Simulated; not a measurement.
# Cd2Te4O8, PBE: a self-consistent calculation at fixed positions

Program: an electronic-structure code (development build), plane waves with its own PAW datasets. The cell is a known structure type with other elements put in, then strained and with its atoms displaced. It was generated, and needn't be a real material.

## Input

Lengths are in Å, energies in eV and positions fractional. Keys for the starting density, mixing and convergence are left out.

```yaml
crystal:
  lattice:
    - [-0.210665, 4.85121, 4.86385]
    - [4.800142, -0.16851, 4.821696]
    - [4.865371, 4.874285, -0.233739]
  atoms:
    - { symbol: Cd, position: [0.001896, 0.984497, 0.994155] }
    - { symbol: Cd, position: [0.243777, 0.234742, 0.256894] }
    - { symbol: Te, position: [0.618549, 0.619303, 0.636502] }
    - { symbol: Te, position: [0.196203, 0.621536, 0.59045] }
    - { symbol: Te, position: [0.645472, 0.62168, 0.113509] }
    - { symbol: Te, position: [0.613283, 0.090171, 0.637727] }
    - { symbol: O, position: [0.376777, 0.406466, 0.395228] }
    - { symbol: O, position: [0.450655, 0.878554, 0.863115] }
    - { symbol: O, position: [0.395993, 0.344917, 0.870667] }
    - { symbol: O, position: [0.844596, 0.412716, 0.871949] }
    - { symbol: O, position: [0.818456, 0.379126, 0.405699] }
    - { symbol: O, position: [0.86032, 0.869473, 0.86761] }
    - { symbol: O, position: [0.388308, 0.838868, 0.39943] }
    - { symbol: O, position: [0.879634, 0.844186, 0.434818] }
kpoints:
  mp_grid: { grid: [3, 3, 3], shift: [0.0, 0.0, 0.5] }
magnetization:
  spin_polarized: false
scf:
  occupations: { method: fermi_dirac }
  lower_state_search: "off"
hamiltonian:
  pseudopotentials: { kind: paw }
  xc: pbe
basis:
  ecutwfc: 420
```

## Result

- Free energy: -48954.5197 eV per cell, -3496.7514 eV per atom (its zero depends on the PAW datasets)
- Energy extrapolated to zero smearing: -48954.4449 eV per cell
- Valence electrons: 152
- k-points at the start of the run: 14
- Spin: not polarised

Electrons near each atom are the smooth valence density's integral over a sphere (radii in Å: Cd 1.40, Te 1.40, O 0.95). The spheres may overlap, only waves up to 11 Å⁻¹ are summed, and the values aren't ionic charges.

| Atom | Electrons |
|---|---|
| Cd 1 | 18.55 |
| Cd 2 | 18.54 |
| Te 3 | 13.85 |
| Te 4 | 14.07 |
| Te 5 | 13.86 |
| Te 6 | 14.13 |
| O 7 | 5.60 |
| O 8 | 5.71 |
| O 9 | 5.51 |
| O 10 | 5.51 |
| O 11 | 5.51 |
| O 12 | 5.56 |
| O 13 | 5.63 |
| O 14 | 5.51 |

Long-wave Fourier components of the smooth valence density, as its integral over the cell times exp(-iG·r), in electrons:

| h k l | d, Å | Re | Im |
|---|---|---|---|
| 0 0 1 | 5.834 | -5.21 | 6.15 |
| 1 0 0 | 5.799 | -10.2 | 3.22 |
| 0 1 0 | 5.733 | -1.27 | 7.28 |
| 1 1 1 | 5.478 | -8.65 | -3.02 |
| 1 1 0 | 4.951 | 0.20 | -1.51 |
| 1 0 1 | 4.942 | -0.70 | 0.67 |
| 0 1 1 | 4.931 | 1.05 | 1.40 |
| 1 0 -1 | 3.597 | 33.5 | 12.9 |
| 0 1 -1 | 3.570 | 30.9 | -4.53 |
| 1 -1 0 | 3.546 | 31.6 | 0.64 |
| 1 1 2 | 3.438 | 29.7 | 5.28 |
| 2 1 1 | 3.430 | 32.9 | 11.3 |
| 1 2 1 | 3.399 | 29.4 | 0.53 |
| 1 1 -1 | 3.057 | 20.9 | -24.2 |

This state isn't known to be the ground state.
